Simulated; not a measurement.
# LaBi, r2SCAN: a self-consistent calculation at fixed positions

Program: an electronic-structure code (development build), plane waves with its own PAW datasets. The cell is a known structure type with other elements put in, at an estimated volume. It was generated, and needn't be a real material.

## Input

Lengths are in Å, energies in eV and positions fractional. Keys for the starting density, mixing and convergence are left out.

```yaml
crystal:
  lattice:
    - [0.0, 3.287448, 3.287448]
    - [3.287448, 0.0, 3.287448]
    - [3.287448, 3.287448, 0.0]
  atoms:
    - { symbol: La, position: [0.0, 0.0, 0.0] }
    - { symbol: Bi, position: [0.5, 0.5, 0.5] }
kpoints:
  mp_grid: { grid: [5, 5, 5], shift: [0.0, 0.0, 0.0] }
magnetization:
  spin_polarized: false
scf:
  occupations: { method: fermi_dirac }
  lower_state_search: "off"
hamiltonian:
  pseudopotentials: { kind: paw }
  xc: r2scan
basis:
  ecutwfc: 500
```

## Result

- Free energy: -18678.3275 eV per cell, -9339.1637 eV per atom (its zero depends on the PAW datasets)
- Energy extrapolated to zero smearing: -18678.3211 eV per cell
- Valence electrons: 26
- k-points at the start of the run: 10
- Spin: not polarised

Electrons near each atom are the smooth valence density's integral over a sphere (radii in Å: La 1.40, Bi 1.40). The spheres may overlap, only waves up to 11 Å⁻¹ are summed, and the values aren't ionic charges.

| Atom | Electrons |
|---|---|
| La 1 | 8.14 |
| Bi 2 | 13.10 |

Long-wave Fourier components of the smooth valence density, as its integral over the cell times exp(-iG·r), in electrons:

| h k l | d, Å | Re | Im |
|---|---|---|---|
| 0 0 1 | 3.796 | -4.41 | 0.00 |
| 0 1 0 | 3.796 | -4.41 | 0.00 |
| 1 0 0 | 3.796 | -4.41 | 0.00 |
| 1 1 1 | 3.796 | -4.41 | 0.00 |
| 0 1 1 | 3.287 | 13.3 | 0.00 |
| 1 0 1 | 3.287 | 13.3 | 0.00 |
| 1 1 0 | 3.287 | 13.3 | 0.00 |
| 0 1 -1 | 2.325 | 7.89 | 0.00 |
| 1 0 -1 | 2.325 | 7.89 | 0.00 |
| 1 1 2 | 2.325 | 7.89 | 0.00 |
| 1 2 1 | 2.325 | 7.89 | 0.00 |
| 1 -1 0 | 2.325 | 7.89 | 0.00 |
| 2 1 1 | 2.325 | 7.89 | 0.00 |
| 0 1 2 | 1.982 | -2.78 | 0.00 |

This state isn't known to be the ground state.
